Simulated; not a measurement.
# AuNa2, r2SCAN: a self-consistent calculation at fixed positions

Program: an electronic-structure code (development build), plane waves with its own PAW datasets. The cell is a known structure type with other elements put in, then strained and with its atoms displaced. It was generated, and needn't be a real material.

## Input

Lengths are in Å, energies in eV and positions fractional. Keys for the starting density, mixing and convergence are left out.

```yaml
crystal:
  lattice:
    - [0.155922, 3.404234, 3.365893]
    - [3.36424, 0.082898, 3.438918]
    - [3.373097, 3.486115, 0.074041]
  atoms:
    - { symbol: Au, position: [0.055613, 0.922593, 0.037054] }
    - { symbol: Na, position: [0.13419, 0.299849, 0.283956] }
    - { symbol: Na, position: [0.736928, 0.738583, 0.799997] }
kpoints:
  mp_grid: { grid: [5, 5, 5], shift: [0.0, 0.5, 0.0] }
magnetization:
  spin_polarized: false
scf:
  occupations: { method: fermi_dirac }
  lower_state_search: "off"
hamiltonian:
  pseudopotentials: { kind: paw }
  xc: r2scan
basis:
  ecutwfc: 500
```

## Result

- Free energy: -16140.7559 eV per cell, -5380.2520 eV per atom (its zero depends on the PAW datasets)
- Energy extrapolated to zero smearing: -16140.7299 eV per cell
- Valence electrons: 37
- k-points at the start of the run: 63
- Spin: not polarised

Electrons near each atom are the smooth valence density's integral over a sphere (radii in Å: Au 1.40, Na 1.40). The spheres may overlap, only waves up to 11 Å⁻¹ are summed, and the values aren't ionic charges.

| Atom | Electrons |
|---|---|
| Au 1 | 17.90 |
| Na 2 | 8.43 |
| Na 3 | 8.40 |

Long-wave Fourier components of the smooth valence density, as its integral over the cell times exp(-iG·r), in electrons:

| h k l | d, Å | Re | Im |
|---|---|---|---|
| 1 1 1 | 3.992 | 11.7 | -1.44 |
| 0 0 1 | 3.874 | 14.5 | -3.47 |
| 0 1 0 | 3.862 | 9.75 | 7.00 |
| 1 0 0 | 3.749 | 17.2 | -3.01 |
| 1 0 1 | 3.401 | -1.96 | -9.00 |
| 1 1 0 | 3.363 | -0.38 | -2.07 |
| 0 1 1 | 3.285 | -0.33 | 8.29 |
| 1 1 2 | 2.423 | 20.2 | -5.85 |
| 1 2 1 | 2.404 | 20.5 | 2.33 |
| 0 1 -1 | 2.393 | 18.4 | 7.74 |
| 2 1 1 | 2.389 | 17.8 | 0.37 |
| 1 -1 0 | 2.307 | 14.7 | -1.39 |
| 1 0 -1 | 2.300 | 17.5 | 5.98 |
| 2 1 2 | 2.079 | 11.5 | -3.82 |

This state isn't known to be the ground state.
